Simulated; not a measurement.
# FeF6Rb2K, r2SCAN: a self-consistent calculation at fixed positions

Program: an electronic-structure code (development build), plane waves with its own PAW datasets. The cell is strained, with displaced atoms. It was generated, and needn't be a real material.

## Input

Lengths are in Å, energies in eV and positions fractional. Keys for the starting density, mixing and convergence are left out.

```yaml
crystal:
  lattice:
    - [-0.071759, 4.42909, 4.515178]
    - [4.466601, -0.111356, 4.554775]
    - [4.350196, 4.352282, 0.005049]
  atoms:
    - { symbol: Fe, position: [0.980567, 0.041458, 0.962888] }
    - { symbol: F, position: [0.811063, 0.228369, 0.199871] }
    - { symbol: F, position: [0.239612, 0.740863, 0.222588] }
    - { symbol: F, position: [0.193576, 0.778187, 0.810949] }
    - { symbol: F, position: [0.775357, 0.226405, 0.745288] }
    - { symbol: F, position: [0.190589, 0.239545, 0.811416] }
    - { symbol: F, position: [0.771962, 0.813363, 0.190152] }
    - { symbol: Rb, position: [0.248073, 0.236002, 0.24706] }
    - { symbol: Rb, position: [0.782305, 0.771123, 0.734238] }
    - { symbol: K, position: [0.47101, 0.518996, 0.524327] }
kpoints:
  mp_grid: { grid: [4, 4, 4], shift: [0.5, 0.0, 0.5] }
magnetization:
  spin_polarized: true
scf:
  occupations: { method: methfessel_paxton, width: 0.1508 }
hamiltonian:
  pseudopotentials: { kind: paw }
  xc: r2scan
basis:
  ecutwfc: 500
```

## Result

- Free energy: -17453.8885 eV per cell, -1745.3889 eV per atom (its zero depends on the PAW datasets)
- Energy extrapolated to zero smearing: -17453.8885 eV per cell
- Valence electrons: 85
- k-points at the start of the run: 32
- Spin: collinear
- Total spin moment of the cell: about 5.0 μB

Electrons near each atom are the smooth valence density's integral over a sphere (radii in Å: Fe 1.40, F 0.96, Rb 1.40, K 1.40). The spheres may overlap, only waves up to 11 Å⁻¹ are summed, and the values aren't ionic charges. The spin moments are the program's own, from other spheres that don't overlap.

| Atom | Electrons | Spin moment, μB |
|---|---|---|
| Fe 1 | 16.01 | 3.95 |
| F 2 | 6.74 | 0.12 |
| F 3 | 6.70 | 0.05 |
| F 4 | 6.76 | 0.11 |
| F 5 | 6.76 | 0.13 |
| F 6 | 6.75 | 0.12 |
| F 7 | 6.73 | 0.10 |
| Rb 8 | 7.45 | 0.00 |
| Rb 9 | 7.45 | 0.00 |
| K 10 | 7.95 | 0.01 |

Long-wave Fourier components of the smooth valence density, as its integral over the cell times exp(-iG·r), in electrons:

| h k l | d, Å | Re | Im |
|---|---|---|---|
| 0 1 0 | 5.269 | 13.2 | -3.04 |
| 1 0 0 | 5.208 | 17.5 | 0.43 |
| 1 1 1 | 5.095 | 9.13 | 2.05 |
| 0 0 1 | 5.087 | 16.0 | 3.92 |
| 1 1 0 | 4.532 | 21.9 | 0.88 |
| 1 0 1 | 4.443 | 19.6 | 5.29 |
| 0 1 1 | 4.441 | 21.3 | -1.51 |
| 1 -1 0 | 3.210 | 14.7 | 10.1 |
| 1 2 1 | 3.188 | 14.7 | 2.59 |
| 0 1 -1 | 3.185 | 14.8 | -4.31 |
| 2 1 1 | 3.161 | 14.2 | -1.21 |
| 1 0 -1 | 3.157 | 18.6 | -3.83 |
| 1 1 2 | 3.077 | 14.4 | -0.07 |
| 1 2 0 | 2.747 | -4.92 | -2.02 |

This state isn't known to be the ground state.
